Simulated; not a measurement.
# B2Os3Lu, a composed functional: a self-consistent calculation at fixed positions

Program: an electronic-structure code (development build), plane waves with its own PAW datasets. The cell is strained, with displaced atoms. It was generated, and needn't be a real material.

## Input

Lengths are in Å, energies in eV and positions fractional. Keys for the starting density, mixing and convergence are left out.

```yaml
crystal:
  lattice:
    - [5.441645, -0.03656, -0.018062]
    - [-2.752484, 4.69176, 0.019502]
    - [-0.010145, 0.006791, 3.08187]
  atoms:
    - { symbol: B, position: [0.314777, 0.652241, 0.015193] }
    - { symbol: B, position: [0.700322, 0.365644, 0.915135] }
    - { symbol: Os, position: [0.543786, 0.988911, 0.495236] }
    - { symbol: Os, position: [0.519158, 0.536747, 0.60285] }
    - { symbol: Os, position: [0.007581, 0.500095, 0.502001] }
    - { symbol: Lu, position: [0.980092, 0.96422, 0.966398] }
kpoints:
  mp_grid: { grid: [4, 4, 6], shift: [0.5, 0.5, 0.0] }
magnetization:
  spin_polarized: false
scf:
  occupations: { method: fermi_dirac, width: 0.0298 }
  lower_state_search: "off"
hamiltonian:
  pseudopotentials: { kind: paw }
  xc:
    exchange: { pbe: { weight: 1.0, kappa: 0.661, mu: 0.2001 } }
    correlation: pbesol
basis:
  ecutwfc: 420
```

## Result

- Free energy: -49122.6675 eV per cell, -8187.1112 eV per atom (its zero depends on the PAW datasets)
- Energy extrapolated to zero smearing: -49122.6637 eV per cell
- Valence electrons: 79
- k-points at the start of the run: 48
- Spin: not polarised

Electrons near each atom are the smooth valence density's integral over a sphere (radii in Å: B 1.15, Os 1.40, Lu 1.40). The spheres may overlap, only waves up to 11 Å⁻¹ are summed, and the values aren't ionic charges.

| Atom | Electrons |
|---|---|
| B 1 | 3.56 |
| B 2 | 3.63 |
| Os 3 | 15.28 |
| Os 4 | 15.57 |
| Os 5 | 15.51 |
| Lu 6 | 23.14 |

Long-wave Fourier components of the smooth valence density, as its integral over the cell times exp(-iG·r), in electrons:

| h k l | d, Å | Re | Im |
|---|---|---|---|
| 1 -1 0 | 4.730 | 6.77 | 4.13 |
| 1 0 0 | 4.675 | 7.29 | 7.04 |
| 0 1 0 | 4.673 | 5.51 | 8.60 |
| 0 0 1 | 3.082 | -6.33 | 9.89 |
| 2 -1 0 | 2.721 | 8.68 | -3.52 |
| 1 -2 0 | 2.720 | 10.5 | -4.82 |
| 1 1 0 | 2.688 | 8.77 | 4.54 |
| 1 -1 -1 | 2.591 | 22.5 | -12.8 |
| 0 1 1 | 2.578 | 18.3 | -0.34 |
| 1 0 -1 | 2.577 | 21.7 | 0.52 |
| 1 -1 1 | 2.573 | 23.3 | 2.70 |
| 1 0 1 | 2.569 | 18.4 | -1.83 |
| 0 1 -1 | 2.568 | 20.7 | 3.63 |
| 2 -2 0 | 2.365 | 31.9 | -6.31 |

This state isn't known to be the ground state.
